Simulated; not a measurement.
# Ru4O8, PBE: a self-consistent calculation at fixed positions

Program: an electronic-structure code (development build), plane waves with its own PAW datasets. The cell is disordered. It was generated, and needn't be a real material.

## Input

Lengths are in Å, energies in eV and positions fractional. Keys for the starting density, mixing and convergence are left out.

```yaml
crystal:
  lattice:
    - [5.114487, -0.626671, -0.596183]
    - [-0.164604, 5.287878, 0.931693]
    - [-0.14356, -0.696848, 4.588611]
  atoms:
    - { symbol: Ru, position: [0.602414, 0.438236, 0.996454] }
    - { symbol: Ru, position: [0.669202, 0.950643, 0.894613] }
    - { symbol: Ru, position: [0.070528, 0.327795, 0.740261] }
    - { symbol: Ru, position: [0.248929, 0.074672, 0.258009] }
    - { symbol: O, position: [0.113496, 0.726467, 0.92087] }
    - { symbol: O, position: [0.124888, 0.461032, 0.278183] }
    - { symbol: O, position: [0.385156, 0.698708, 0.215345] }
    - { symbol: O, position: [0.948281, 0.710835, 0.227981] }
    - { symbol: O, position: [0.859777, 0.208169, 0.290169] }
    - { symbol: O, position: [0.436068, 0.446709, 0.482707] }
    - { symbol: O, position: [0.735955, 0.652755, 0.494114] }
    - { symbol: O, position: [0.326698, 0.697158, 0.63681] }
kpoints:
  mp_grid: { grid: [4, 4, 4], shift: [0.5, 0.0, 0.5] }
magnetization:
  spin_polarized: false
scf:
  occupations: { method: gaussian, width: 0.0211 }
  lower_state_search: "off"
hamiltonian:
  pseudopotentials: { kind: paw }
  xc: pbe
basis:
  ecutwfc: 420
```

## Result

- Free energy: -28016.5400 eV per cell, -2334.7117 eV per atom (its zero depends on the PAW datasets)
- Energy extrapolated to zero smearing: -28016.5384 eV per cell
- Valence electrons: 112
- k-points at the start of the run: 32
- Spin: not polarised

Electrons near each atom are the smooth valence density's integral over a sphere (radii in Å: Ru 1.40, O 0.95). The spheres may overlap, only waves up to 11 Å⁻¹ are summed, and the values aren't ionic charges.

| Atom | Electrons |
|---|---|
| Ru 1 | 14.83 |
| Ru 2 | 14.71 |
| Ru 3 | 14.81 |
| Ru 4 | 14.80 |
| O 5 | 5.43 |
| O 6 | 5.53 |
| O 7 | 5.49 |
| O 8 | 5.49 |
| O 9 | 5.47 |
| O 10 | 5.50 |
| O 11 | 5.40 |
| O 12 | 5.46 |

Long-wave Fourier components of the smooth valence density, as the integral over the cell of the density times exp(-iG·r), in electrons:

| h k l | d, Å | Re | Im |
|---|---|---|---|
| 0 1 0 | 5.295 | -11.4 | -1.99 |
| 1 0 0 | 5.073 | -0.57 | -5.75 |
| 0 0 1 | 4.606 | 11.6 | -6.46 |
| 1 -1 0 | 4.014 | 3.71 | 8.78 |
| 1 0 -1 | 3.642 | 3.10 | 11.5 |
| 0 1 1 | 3.481 | 5.82 | -2.68 |
| 0 1 -1 | 3.469 | 4.95 | 4.62 |
| 1 1 0 | 3.390 | -2.06 | -5.82 |
| 1 0 1 | 3.218 | -13.4 | 9.94 |
| 1 -1 -1 | 3.189 | 14.0 | -0.35 |
| 1 -1 1 | 2.886 | -22.0 | -8.94 |
| 1 1 -1 | 2.842 | 9.40 | 11.4 |
| 0 2 0 | 2.647 | 1.33 | 1.82 |
| 1 1 1 | 2.631 | -1.82 | 2.13 |

This state isn't known to be the ground state.
